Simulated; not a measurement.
# KAlS2O7, r2SCAN: a self-consistent calculation at fixed positions

Program: an electronic-structure code (development build), plane waves with its own PAW datasets. The cell is a crystal's, with a point defect. It was generated, and needn't be a real material.

## Input

Lengths are in Å, energies in eV and positions fractional. Keys for the starting density, mixing and convergence are left out.

```yaml
crystal:
  lattice:
    - [4.711272, 0.055164, -0.004693]
    - [-2.307862, 4.100175, -0.068539]
    - [-0.007939, -0.138449, 7.990795]
  atoms:
    - { symbol: K, position: [0.018949, 0.034217, 0.996579] }
    - { symbol: Al, position: [0.06724, 0.021501, 0.516676] }
    - { symbol: S, position: [0.374157, 0.676137, 0.229854] }
    - { symbol: S, position: [0.616678, 0.256764, 0.786529] }
    - { symbol: O, position: [0.63626, 0.319061, 0.978023] }
    - { symbol: O, position: [0.318464, 0.343639, 0.317837] }
    - { symbol: O, position: [0.646337, 0.973463, 0.333338] }
    - { symbol: O, position: [0.990058, 0.645513, 0.305553] }
    - { symbol: O, position: [0.397613, 0.360355, 0.676906] }
    - { symbol: O, position: [0.99944, 0.625499, 0.684538] }
    - { symbol: O, position: [0.669241, 0.008793, 0.68287] }
kpoints:
  mp_grid: { grid: [4, 4, 3], shift: [0.0, 0.0, 0.5] }
magnetization:
  spin_polarized: false
scf:
  occupations: { method: fermi_dirac }
  lower_state_search: "off"
hamiltonian:
  pseudopotentials: { kind: paw }
  xc: r2scan
total_charge: 1
basis:
  ecutwfc: 500
```

## Result

- Free energy: -7872.3731 eV per cell, -715.6703 eV per atom (its zero depends on the PAW datasets)
- Energy extrapolated to zero smearing: -7872.2694 eV per cell
- Valence electrons: 65
- k-points at the start of the run: 26
- Spin: not polarised

Electrons near each atom are the smooth valence density's integral over a sphere (radii in Å: K 1.40, Al 1.40, S 1.32, O 0.95). The spheres may overlap, only waves up to 11 Å⁻¹ are summed, and the values aren't ionic charges.

| Atom | Electrons |
|---|---|
| K 1 | 7.84 |
| Al 2 | 1.58 |
| S 3 | 6.53 |
| S 4 | 7.70 |
| O 5 | 5.73 |
| O 6 | 5.69 |
| O 7 | 5.71 |
| O 8 | 5.45 |
| O 9 | 5.73 |
| O 10 | 5.44 |
| O 11 | 5.79 |

Long-wave Fourier components of the smooth valence density, as its integral over the cell times exp(-iG·r), in electrons:

| h k l | d, Å | Re | Im |
|---|---|---|---|
| 0 0 1 | 7.987 | -1.12 | 1.05 |
| 1 0 0 | 4.132 | -2.80 | 3.71 |
| 0 1 0 | 4.125 | 0.39 | -6.31 |
| 1 -1 0 | 4.050 | 0.20 | -3.05 |
| 0 0 2 | 3.994 | -14.2 | 1.94 |
| 0 1 -1 | 3.718 | -3.82 | -6.25 |
| 1 0 -1 | 3.698 | 8.96 | 4.28 |
| 1 0 1 | 3.643 | -3.43 | 1.13 |
| 1 -1 1 | 3.635 | 9.88 | -6.69 |
| 0 1 1 | 3.615 | 10.5 | -4.84 |
| 1 -1 -1 | 3.590 | -3.49 | -2.54 |
| 0 1 -2 | 2.920 | 4.57 | -6.61 |
| 1 0 -2 | 2.898 | 6.20 | 2.94 |
| 1 -1 2 | 2.866 | 6.57 | -3.40 |

This state isn't known to be the ground state.
